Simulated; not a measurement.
# SrCl2Te2I2Bi2, r2SCAN: a self-consistent calculation at fixed positions

Program: an electronic-structure code (development build), plane waves with its own PAW datasets. The cell is a stack of two films. It was generated, and needn't be a real material.

## Input

Lengths are in Å, energies in eV and positions fractional. Keys for the starting density, mixing and convergence are left out.

```yaml
crystal:
  lattice:
    - [4.211817, 0.075567, 0.033514]
    - [-0.124422, -6.758695, -0.173001]
    - [0.096993, 0.304085, 11.424414]
  atoms:
    - { symbol: Sr, position: [0.125057, 0.986686, 0.183323] }
    - { symbol: Cl, position: [0.622405, 0.82028, 0.066459] }
    - { symbol: Cl, position: [0.112525, 0.318274, 0.062817] }
    - { symbol: Te, position: [0.680709, 0.588645, 0.352254] }
    - { symbol: Te, position: [0.177346, 0.596705, 0.690215] }
    - { symbol: I, position: [0.182776, 0.888035, 0.459972] }
    - { symbol: I, position: [0.666899, 0.881906, 0.803598] }
    - { symbol: Bi, position: [0.687018, 0.16807, 0.570357] }
    - { symbol: Bi, position: [0.165427, 0.178103, 0.914445] }
kpoints:
  mp_grid: { grid: [4, 3, 2], shift: [0.5, 0.5, 0.0] }
magnetization:
  spin_polarized: false
scf:
  occupations: { method: fermi_dirac }
  lower_state_search: "off"
hamiltonian:
  pseudopotentials: { kind: paw }
  xc: r2scan
basis:
  ecutwfc: 500
```

## Result

- Free energy: -59587.8786 eV per cell, -6620.8754 eV per atom (its zero depends on the PAW datasets)
- Energy extrapolated to zero smearing: -59587.8009 eV per cell
- Valence electrons: 120
- k-points at the start of the run: 12
- Spin: not polarised

Electrons near each atom are the smooth valence density's integral over a sphere (radii in Å: Sr 1.40, Cl 1.28, Te 1.40, I 1.40, Bi 1.40). The spheres may overlap, only waves up to 11 Å⁻¹ are summed, and the values aren't ionic charges.

| Atom | Electrons |
|---|---|
| Sr 1 | 8.07 |
| Cl 2 | 6.29 |
| Cl 3 | 6.89 |
| Te 4 | 14.01 |
| Te 5 | 13.97 |
| I 6 | 15.04 |
| I 7 | 15.02 |
| Bi 8 | 12.64 |
| Bi 9 | 13.48 |

Long-wave Fourier components of the smooth valence density, as its integral over the cell times exp(-iG·r), in electrons:

| h k l | d, Å | Re | Im |
|---|---|---|---|
| 0 0 1 | 11.412 | -9.86 | 13.0 |
| 0 1 0 | 6.748 | 18.8 | 13.6 |
| 0 1 -1 | 5.945 | 3.63 | -17.1 |
| 0 0 2 | 5.706 | 3.99 | 7.08 |
| 0 1 1 | 5.681 | 8.93 | -7.86 |
| 0 1 -2 | 4.473 | 22.0 | -20.2 |
| 0 1 2 | 4.250 | 3.82 | -14.3 |
| 1 0 0 | 4.209 | 4.96 | -4.03 |
| 1 0 1 | 3.969 | 5.90 | -6.75 |
| 1 0 -1 | 3.930 | 1.91 | -4.08 |
| 0 0 3 | 3.804 | -3.63 | -11.0 |
| 1 -1 0 | 3.630 | 5.41 | 5.45 |
| 1 1 0 | 3.516 | -3.51 | -8.85 |
| 1 -1 1 | 3.501 | -2.37 | 5.10 |

This state isn't known to be the ground state.
